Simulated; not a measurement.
# FeKS2O7N, a composed functional: a self-consistent calculation at fixed positions

Program: an electronic-structure code (development build), plane waves with its own PAW datasets. The cell is a crystal's, with a point defect. It was generated, and needn't be a real material.

## Input

Lengths are in Å, energies in eV and positions fractional. Keys for the starting density, mixing and convergence are left out.

```yaml
crystal:
  lattice:
    - [3.956974, 2.540355, -0.138804]
    - [4.057966, -2.700123, -0.119058]
    - [0.909771, 0.016888, -8.141285]
  atoms:
    - { symbol: Fe, position: [0.985071, 0.004103, 0.998242] }
    - { symbol: K, position: [0.025625, 0.990068, 0.516299] }
    - { symbol: S, position: [0.362769, 0.376474, 0.786771] }
    - { symbol: S, position: [0.634494, 0.604216, 0.213608] }
    - { symbol: O, position: [0.220139, 0.274678, 0.959126] }
    - { symbol: O, position: [0.756432, 0.775657, 0.060648] }
    - { symbol: O, position: [0.280407, 0.298181, 0.635098] }
    - { symbol: "N", position: [0.690827, 0.685918, 0.373794] }
    - { symbol: O, position: [0.704607, 0.259213, 0.843047] }
    - { symbol: O, position: [0.752909, 0.283833, 0.2034] }
    - { symbol: O, position: [0.298162, 0.771067, 0.189928] }
    - { symbol: O, position: [0.226364, 0.739587, 0.820085] }
kpoints:
  mp_grid: { grid: [4, 4, 3], shift: [0.0, 0.5, 0.0] }
magnetization:
  spin_polarized: false
scf:
  occupations: { method: fermi_dirac }
  lower_state_search: "off"
hamiltonian:
  pseudopotentials: { kind: paw }
  xc: { exchange: { pbe: 0.24, slater: 0.76 }, correlation: lda }
basis:
  ecutwfc: 420
```

## Result

- Free energy: -12005.2841 eV per cell, -1000.4403 eV per atom (its zero depends on the PAW datasets)
- Energy extrapolated to zero smearing: -12005.1195 eV per cell
- Valence electrons: 84
- k-points at the start of the run: 24
- Spin: not polarised

Electrons near each atom are the smooth valence density's integral over a sphere (radii in Å: Fe 1.40, K 1.40, S 1.32, O 0.95, N 1.02). The spheres may overlap, only waves up to 11 Å⁻¹ are summed, and the values aren't ionic charges.

| Atom | Electrons |
|---|---|
| Fe 1 | 16.10 |
| K 2 | 7.82 |
| S 3 | 8.36 |
| S 4 | 9.56 |
| O 5 | 5.74 |
| O 6 | 5.79 |
| O 7 | 5.81 |
| N 8 | 5.01 |
| O 9 | 5.79 |
| O 10 | 5.92 |
| O 11 | 5.86 |
| O 12 | 5.69 |

Long-wave Fourier components of the smooth valence density, as its integral over the cell times exp(-iG·r), in electrons:

| h k l | d, Å | Re | Im |
|---|---|---|---|
| 0 0 1 | 8.108 | 22.6 | 0.29 |
| 0 1 0 | 4.453 | 10.0 | -1.15 |
| 1 0 0 | 4.292 | 11.3 | -0.83 |
| 0 0 2 | 4.054 | 7.15 | -0.50 |
| 0 1 1 | 4.028 | 20.5 | -0.24 |
| 1 1 0 | 3.966 | 20.8 | -0.49 |
| 1 0 1 | 3.934 | 22.6 | 5.01 |
| 0 1 -1 | 3.789 | -5.58 | -1.05 |
| 1 1 1 | 3.783 | -4.33 | 1.89 |
| 1 0 -1 | 3.667 | -7.22 | 0.67 |
| 1 1 -1 | 3.377 | 22.5 | 3.17 |
| 0 1 2 | 3.112 | 20.9 | -2.68 |
| 1 0 2 | 3.081 | 18.9 | 0.01 |
| 1 1 2 | 3.062 | -1.75 | 5.41 |

This state isn't known to be the ground state.
